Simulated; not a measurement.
# Cu2O4Ag2, a composed functional: a self-consistent calculation at fixed positions

Program: an electronic-structure code (development build), plane waves with its own PAW datasets. The cell matches entry 3000419 of the Crystallography Open Database, at 0.969 times its volume per atom.

## Input

Lengths are in Å, energies in eV and positions fractional. Keys for the starting density, mixing and convergence are left out.

```yaml
crystal:
  lattice:
    - [3.00720368, 0.0, 0.0]
    - [-1.50360184, 2.60431359, 0.0]
    - [0.0, 0.0, 12.26531411]
  atoms:
    - { symbol: Cu, position: [0.0, 0.0, 0.0] }
    - { symbol: Cu, position: [0.0, 0.0, 0.5] }
    - { symbol: O, position: [0.33333, 0.66667, 0.08333] }
    - { symbol: O, position: [0.66667, 0.33333, 0.58333] }
    - { symbol: O, position: [0.33333, 0.66667, 0.41667] }
    - { symbol: O, position: [0.66667, 0.33333, 0.91667] }
    - { symbol: Ag, position: [0.33333, 0.66667, 0.25] }
    - { symbol: Ag, position: [0.66667, 0.33333, 0.75] }
kpoints:
  mp_grid: { grid: [4, 4, 1], shift: [0, 0, 0] }
magnetization:
  spin_polarized: false
scf:
  occupations: { method: gaussian, width: 0.1311 }
hamiltonian:
  pseudopotentials: { kind: paw }
  xc:
    exchange: pbe
    correlation: pbe
    exx: { coeff: 0.102, omega: 0.184 }
basis:
  ecutwfc: 420
```

## Result

The hybrid ran on the mesh above. Its free energy and density were then corrected to a 7×7×2 mesh, by adding the change that a PBE run showed between the two meshes.

- Free energy: -30693.9930 eV per cell, -3836.7491 eV per atom (its zero depends on the PAW datasets)
- Valence electrons: 100
- k-points at the start of the run: 4
- Spin: not polarised

Electrons near each atom are the smooth valence density's integral over a sphere (radii in Å: Cu 1.40, O 0.95, Ag 1.40). The spheres may overlap, only waves up to 11 Å⁻¹ are summed, and the values aren't ionic charges.

| Atom | Electrons |
|---|---|
| Cu 1 | 19.07 |
| Cu 2 | 19.07 |
| O 3 | 5.61 |
| O 4 | 5.61 |
| O 5 | 5.61 |
| O 6 | 5.61 |
| Ag 7 | 18.18 |
| Ag 8 | 18.18 |

Long-wave Fourier components of the smooth valence density, as the integral over the cell of the density times exp(-iG·r), in electrons:

| h k l | d, Å | Re | Im |
|---|---|---|---|
| 0 0 2 | 6.133 | 12.4 | 0.00 |
| 0 0 4 | 3.066 | 45.8 | 0.00 |
| 0 1 0 | 2.604 | 7.76 | 0.00 |
| 1 0 0 | 2.604 | 7.76 | 0.00 |
| 1 -1 0 | 2.604 | 7.76 | 0.00 |
| 0 1 1 | 2.547 | 25.8 | 0.00 |
| 0 1 -1 | 2.547 | -25.8 | 0.00 |
| 1 0 1 | 2.547 | -25.8 | 0.00 |
| 1 0 -1 | 2.547 | 25.8 | 0.00 |
| 1 -1 1 | 2.547 | 25.8 | 0.00 |
| 1 -1 -1 | 2.547 | -25.8 | 0.00 |
| 0 1 2 | 2.397 | 32.4 | 0.00 |
| 0 1 -2 | 2.397 | 32.4 | 0.00 |
| 1 0 2 | 2.397 | 32.4 | 0.00 |

This state isn't known to be the ground state.
